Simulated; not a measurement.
# Hg8Au2Li2, r2SCAN: a self-consistent calculation at fixed positions

Program: an electronic-structure code (development build), plane waves with its own PAW datasets. The cell is a known structure type with other elements put in, at an estimated volume, with no exact symmetry. It was generated, and needn't be a real material.

## Input

Lengths are in Å, energies in eV and positions fractional. Keys for the starting density, mixing and convergence are left out.

```yaml
crystal:
  lattice:
    - [10.25982133, 0.00420162, 5.36815126]
    - [0.02033718, 3.93378253, -0.03531001]
    - [-3.44264222, -0.06665215, 5.56800248]
  atoms:
    - { symbol: Hg, position: [0.124063, 0.987173, 0.301975] }
    - { symbol: Hg, position: [0.367222, 0.508106, 0.182105] }
    - { symbol: Hg, position: [0.901782, 0.996693, 0.701386] }
    - { symbol: Hg, position: [0.611212, 0.559798, 0.793149] }
    - { symbol: Au, position: [0.000847, 0.992087, 0.993824] }
    - { symbol: Au, position: [0.499301, 0.499824, 0.497233] }
    - { symbol: Hg, position: [0.149322, 0.332126, 0.823866] }
    - { symbol: Hg, position: [0.384595, 0.870993, 0.668307] }
    - { symbol: Hg, position: [0.867095, 0.670407, 0.170659] }
    - { symbol: Hg, position: [0.627796, 0.189646, 0.343385] }
    - { symbol: Li, position: [0.004247, 0.535703, 0.47708] }
    - { symbol: Li, position: [0.521651, 0.063286, 0.992351] }
kpoints:
  mp_grid: { grid: [2, 5, 3], shift: [0.5, 0.5, 0.0] }
magnetization:
  spin_polarized: false
scf:
  occupations: { method: cold, width: 0.0316 }
  lower_state_search: "off"
hamiltonian:
  pseudopotentials: { kind: paw }
  xc: r2scan
basis:
  ecutwfc: 500
```

## Result

- Free energy: -137350.4109 eV per cell, -11445.8676 eV per atom (its zero depends on the PAW datasets)
- Energy extrapolated to zero smearing: -137350.4105 eV per cell
- Valence electrons: 204
- k-points at the start of the run: 15
- Spin: not polarised

Electrons near each atom are the smooth valence density's integral over a sphere (radii in Å: Hg 1.40, Au 1.40, Li 1.40). The spheres may overlap, only waves up to 11 Å⁻¹ are summed, and the values aren't ionic charges.

| Atom | Electrons |
|---|---|
| Hg 1 | 18.73 |
| Hg 2 | 18.64 |
| Hg 3 | 19.00 |
| Hg 4 | 18.89 |
| Au 5 | 18.70 |
| Au 6 | 18.85 |
| Hg 7 | 18.61 |
| Hg 8 | 18.80 |
| Hg 9 | 18.71 |
| Hg 10 | 18.90 |
| Li 11 | 2.77 |
| Li 12 | 2.77 |

Long-wave Fourier components of the smooth valence density, as its integral over the cell times exp(-iG·r), in electrons:

| h k l | d, Å | Re | Im |
|---|---|---|---|
| 1 0 0 | 11.550 | -1.73 | -4.32 |
| 0 0 1 | 6.529 | -1.02 | 2.13 |
| 1 0 -1 | 5.866 | 34.2 | -0.15 |
| 2 0 0 | 5.775 | 39.5 | -1.00 |
| 1 0 1 | 5.517 | 35.1 | -4.63 |
| 2 0 -1 | 4.488 | -5.81 | -4.29 |
| 2 0 1 | 4.179 | -4.39 | 11.8 |
| 0 1 0 | 3.933 | 2.12 | 5.20 |
| 3 0 0 | 3.850 | -1.40 | 9.60 |
| 1 -1 0 | 3.724 | 50.9 | -2.59 |
| 1 1 0 | 3.722 | 40.7 | -0.53 |
| 3 0 -1 | 3.425 | 24.9 | 3.57 |
| 0 1 -1 | 3.400 | -0.43 | -1.90 |
| 0 1 1 | 3.339 | -3.15 | 8.28 |

This state isn't known to be the ground state.
